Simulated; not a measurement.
# Pd5I2Al, PBE with spin-orbit coupling: a self-consistent calculation at fixed positions

Program: an electronic-structure code (development build), plane waves with its own PAW datasets. The cell is strained, with displaced atoms. It was generated, and needn't be a real material.

## Input

Lengths are in Å, energies in eV and positions fractional. Keys for the starting density, mixing and convergence are left out.

```yaml
crystal:
  lattice:
    - [0.076676, 3.996712, 0.12137]
    - [4.019091, 0.076676, 0.094552]
    - [1.819683, 1.743767, -10.061475]
  atoms:
    - { symbol: Pd, position: [0.0045, 0.038091, 0.970904], spin: 1, spin_axis: [0.17544, 0.16812, -0.97003] }
    - { symbol: I, position: [0.205699, 0.144964, 0.636429] }
    - { symbol: I, position: [0.835726, 0.825461, 0.372505] }
    - { symbol: Pd, position: [0.586968, 0.095841, 0.800441], spin: 1, spin_axis: [0.17544, 0.16812, -0.97003] }
    - { symbol: Pd, position: [0.147985, 0.554827, 0.816307], spin: 1, spin_axis: [0.17544, 0.16812, -0.97003] }
    - { symbol: Pd, position: [0.421675, 0.83235, 0.191256], spin: 1, spin_axis: [0.17544, 0.16812, -0.97003] }
    - { symbol: Pd, position: [0.971167, 0.407004, 0.179675], spin: 1, spin_axis: [0.17544, 0.16812, -0.97003] }
    - { symbol: Al, position: [0.479593, 0.474442, 0.020994] }
kpoints:
  mp_grid: { grid: [5, 5, 2], shift: [0.5, 0.0, 0.0] }
magnetization:
  noncollinear: true
  spin_orbit: true
scf:
  occupations: { method: fermi_dirac, width: 0.0487 }
hamiltonian:
  pseudopotentials: { kind: paw_fr }
  xc: pbe
basis:
  ecutwfc: 420
```

## Result

- Free energy: -50445.4882 eV per cell, -6305.6860 eV per atom (its zero depends on the PAW datasets)
- Energy extrapolated to zero smearing: -50445.4743 eV per cell
- Valence electrons: 127
- k-points at the start of the run: 50
- Spin: spinor wavefunctions, with every site's spin moment under 0.01 μB

Electrons near each atom are the smooth valence density's integral over a sphere (radii in Å: Pd 1.40, I 1.40, Al 1.40). The spheres may overlap, only waves up to 11 Å⁻¹ are summed, and the values aren't ionic charges.

| Atom | Electrons |
|---|---|
| Pd 1 | 17.42 |
| I 2 | 15.22 |
| I 3 | 15.12 |
| Pd 4 | 17.54 |
| Pd 5 | 17.51 |
| Pd 6 | 17.40 |
| Pd 7 | 17.40 |
| Al 8 | 2.23 |

Long-wave Fourier components of the smooth valence density, as its integral over the cell times exp(-iG·r), in electrons:

| h k l | d, Å | Re | Im |
|---|---|---|---|
| 0 0 1 | 10.148 | 23.8 | 3.87 |
| 0 0 2 | 5.074 | -30.1 | 3.44 |
| 0 1 0 | 3.971 | 19.1 | -1.00 |
| 1 0 0 | 3.958 | 20.2 | -9.79 |
| 0 1 1 | 3.905 | 22.2 | 3.05 |
| 1 0 1 | 3.873 | 22.8 | -7.56 |
| 1 0 -1 | 3.527 | -7.96 | 0.22 |
| 0 1 -1 | 3.521 | -22.2 | -10.6 |
| 0 1 2 | 3.387 | -2.95 | 1.48 |
| 0 0 3 | 3.383 | -17.0 | 2.09 |
| 1 0 2 | 3.353 | -3.92 | 9.69 |
| 1 0 -2 | 2.931 | 30.0 | 0.83 |
| 0 1 -2 | 2.920 | 23.1 | -6.27 |
| 1 1 1 | 2.882 | -12.7 | -1.78 |

This state isn't known to be the ground state.
